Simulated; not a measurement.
# Ag2I4, PBE: a self-consistent calculation at fixed positions

Program: an electronic-structure code (development build), plane waves with its own PAW datasets. The cell is a crystal's, with a point defect. It was generated, and needn't be a real material.

## Input

Lengths are in Å, energies in eV and positions fractional. Keys for the starting density, mixing and convergence are left out.

```yaml
crystal:
  lattice:
    - [6.52438, -0.009764, 0.001692]
    - [-0.009764, 6.499118, 0.00691]
    - [0.001692, 0.00691, 6.567326]
  atoms:
    - { symbol: Ag, position: [0.944204, 0.497233, 0.510703] }
    - { symbol: Ag, position: [0.544989, 0.03378, 0.475737] }
    - { symbol: I, position: [0.231483, 0.277878, 0.238574] }
    - { symbol: I, position: [0.28437, 0.746518, 0.782346] }
    - { symbol: I, position: [0.746103, 0.699237, 0.304363] }
    - { symbol: I, position: [0.759209, 0.295671, 0.833036] }
kpoints:
  mp_grid: { grid: [3, 3, 3], shift: [0.0, 0.0, 0.5] }
magnetization:
  spin_polarized: false
scf:
  occupations: { method: fermi_dirac }
  lower_state_search: "off"
hamiltonian:
  pseudopotentials: { kind: paw }
  xc: pbe
basis:
  ecutwfc: 420
```

## Result

- Free energy: -45231.5612 eV per cell, -7538.5935 eV per atom (its zero depends on the PAW datasets)
- Energy extrapolated to zero smearing: -45231.4001 eV per cell
- Valence electrons: 106
- k-points at the start of the run: 14
- Spin: not polarised

Electrons near each atom are the smooth valence density's integral over a sphere (radii in Å: Ag 1.40, I 1.40). The spheres may overlap, only waves up to 11 Å⁻¹ are summed, and the values aren't ionic charges.

| Atom | Electrons |
|---|---|
| Ag 1 | 18.18 |
| Ag 2 | 17.80 |
| I 3 | 14.97 |
| I 4 | 14.94 |
| I 5 | 15.22 |
| I 6 | 14.98 |

Long-wave Fourier components of the smooth valence density, as its integral over the cell times exp(-iG·r), in electrons:

| h k l | d, Å | Re | Im |
|---|---|---|---|
| 0 0 1 | 6.567 | -27.6 | -2.79 |
| 1 0 0 | 6.524 | -1.34 | 11.0 |
| 0 1 0 | 6.499 | -12.2 | -3.80 |
| 1 0 1 | 4.630 | 1.06 | -11.2 |
| 1 0 -1 | 4.627 | -0.58 | -11.0 |
| 0 1 1 | 4.624 | -3.86 | -6.00 |
| 0 1 -1 | 4.615 | 3.42 | -4.63 |
| 1 -1 0 | 4.611 | -30.8 | -3.97 |
| 1 1 0 | 4.598 | -28.5 | -8.95 |
| 1 -1 -1 | 3.776 | 16.5 | 46.7 |
| 1 -1 1 | 3.772 | 16.9 | -38.0 |
| 1 1 1 | 3.770 | 40.9 | 42.0 |
| 1 1 -1 | 3.763 | 32.7 | -47.3 |
| 0 0 2 | 3.284 | -8.56 | 21.3 |

This state isn't known to be the ground state.
